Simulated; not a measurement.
# Sc3Ag3Sn2Ga, PBE with spin-orbit coupling: a self-consistent calculation at fixed positions

Program: an electronic-structure code (development build), plane waves with its own PAW datasets. The cell is a crystal's, with a point defect. It was generated, and needn't be a real material.

## Input

Lengths are in Å, energies in eV and positions fractional. Keys for the starting density, mixing and convergence are left out.

```yaml
crystal:
  lattice:
    - [3.446423, 6.195009, 0.023112]
    - [-3.238629, 6.075039, 0.173137]
    - [-0.091917, 0.069419, 4.234749]
  atoms:
    - { symbol: Sc, position: [0.550244, 0.442818, 0.490043] }
    - { symbol: Sc, position: [0.439459, 0.997751, 0.47445] }
    - { symbol: Sc, position: [0.972283, 0.560066, 0.501727] }
    - { symbol: Ag, position: [0.23953, 0.746961, 0.009418] }
    - { symbol: Ag, position: [0.760511, 0.00536, 0.008179] }
    - { symbol: Ag, position: [0.969448, 0.267741, 0.005612] }
    - { symbol: Sn, position: [0.662512, 0.684268, 0.019493] }
    - { symbol: Sn, position: [0.3476, 0.347113, 0.012019] }
    - { symbol: Ga, position: [0.003288, 0.985164, 0.486565] }
kpoints:
  mp_grid: { grid: [3, 3, 4], shift: [0.0, 0.5, 0.5] }
magnetization:
  noncollinear: true
  spin_orbit: true
scf:
  occupations: { method: fermi_dirac }
hamiltonian:
  pseudopotentials: { kind: paw_fr }
  xc: pbe
basis:
  ecutwfc: 420
```

## Result

- Free energy: -45024.6215 eV per cell, -5002.7357 eV per atom (its zero depends on the PAW datasets)
- Energy extrapolated to zero smearing: -45024.5632 eV per cell
- Valence electrons: 131
- k-points at the start of the run: 18
- Spin: spinor wavefunctions, with every site's spin moment under 0.01 μB

Electrons near each atom are the smooth valence density's integral over a sphere (radii in Å: Sc 1.40, Ag 1.40, Sn 1.40, Ga 1.40). The spheres may overlap, only waves up to 11 Å⁻¹ are summed, and the values aren't ionic charges.

| Atom | Electrons |
|---|---|
| Sc 1 | 9.55 |
| Sc 2 | 9.55 |
| Sc 3 | 9.54 |
| Ag 4 | 18.37 |
| Ag 5 | 18.31 |
| Ag 6 | 18.25 |
| Sn 7 | 12.71 |
| Sn 8 | 12.69 |
| Ga 9 | 12.11 |

Long-wave Fourier components of the smooth valence density, as its integral over the cell times exp(-iG·r), in electrons:

| h k l | d, Å | Re | Im |
|---|---|---|---|
| 1 1 0 | 6.130 | 12.3 | 2.41 |
| 1 0 0 | 5.954 | 9.10 | 4.46 |
| 0 1 0 | 5.777 | 6.68 | 2.03 |
| 0 0 1 | 4.230 | 31.9 | -6.92 |
| 2 1 0 | 3.543 | 11.4 | -20.5 |
| 1 1 1 | 3.537 | 4.24 | 2.21 |
| 0 1 1 | 3.506 | 0.29 | -2.12 |
| 1 0 -1 | 3.488 | 1.81 | 1.14 |
| 1 2 0 | 3.431 | 7.02 | 15.9 |
| 1 1 -1 | 3.428 | 4.83 | 2.81 |
| 1 0 1 | 3.410 | 1.90 | 3.41 |
| 1 -1 0 | 3.338 | 3.33 | 15.7 |
| 0 1 -1 | 3.327 | -1.09 | 0.68 |
| 2 2 0 | 3.065 | 3.95 | 9.12 |

This state isn't known to be the ground state.
